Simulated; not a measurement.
# B2Er2Be, PBE: a self-consistent calculation at fixed positions

Program: an electronic-structure code (development build), plane waves with its own PAW datasets. The cell is a known structure type with other elements put in, then strained and with its atoms displaced. It was generated, and needn't be a real material.

## Input

Lengths are in Å, energies in eV and positions fractional. Keys for the starting density, mixing and convergence are left out.

```yaml
crystal:
  lattice:
    - [0.024184, 0.02204, 3.542611]
    - [3.731125, -2.547157, 1.781305]
    - [3.651977, 2.465187, -1.729881]
  atoms:
    - { symbol: B, position: [0.809717, 0.681855, 0.317105] }
    - { symbol: B, position: [0.235794, 0.283269, 0.703581] }
    - { symbol: Er, position: [0.497079, 0.732562, 0.700993] }
    - { symbol: Er, position: [0.451468, 0.292144, 0.292315] }
    - { symbol: Be, position: [0.041096, 0.985606, 0.992762] }
kpoints:
  mp_grid: { grid: [6, 4, 5], shift: [0.5, 0.5, 0.0] }
magnetization:
  spin_polarized: false
scf:
  occupations: { method: fermi_dirac }
  lower_state_search: "off"
hamiltonian:
  pseudopotentials: { kind: paw }
  xc: pbe
basis:
  ecutwfc: 420
```

## Result

- Free energy: -24575.5017 eV per cell, -4915.1003 eV per atom (its zero depends on the PAW datasets)
- Energy extrapolated to zero smearing: -24575.0773 eV per cell
- Valence electrons: 52
- k-points at the start of the run: 60
- Spin: not polarised

Electrons near each atom are the smooth valence density's integral over a sphere (radii in Å: B 1.15, Er 1.40, Be 1.31). The spheres may overlap, only waves up to 11 Å⁻¹ are summed, and the values aren't ionic charges.

| Atom | Electrons |
|---|---|
| B 1 | 2.78 |
| B 2 | 2.79 |
| Er 3 | 20.37 |
| Er 4 | 20.39 |
| Be 5 | 1.96 |

Long-wave Fourier components of the smooth valence density, as its integral over the cell times exp(-iG·r), in electrons:

| h k l | d, Å | Re | Im |
|---|---|---|---|
| 0 1 0 | 4.202 | -6.61 | 0.47 |
| 0 0 1 | 4.116 | -10.1 | -0.06 |
| 0 1 1 | 3.691 | -24.6 | 1.99 |
| 1 1 0 | 3.211 | -1.14 | 0.12 |
| 1 0 -1 | 3.176 | 10.1 | 1.82 |
| 1 0 0 | 2.914 | -26.7 | -4.81 |
| 1 1 -1 | 2.880 | -25.7 | -1.84 |
| 0 1 -1 | 2.517 | 24.0 | -2.81 |
| 1 2 0 | 2.297 | 23.7 | 0.18 |
| 1 -1 -1 | 2.289 | 19.1 | 3.95 |
| 1 1 1 | 2.286 | 22.7 | 2.24 |
| 1 0 -2 | 2.244 | 18.1 | 1.95 |
| 0 2 1 | 2.230 | 13.8 | -1.91 |
| 0 1 2 | 2.191 | 15.2 | -0.52 |

This state isn't known to be the ground state.
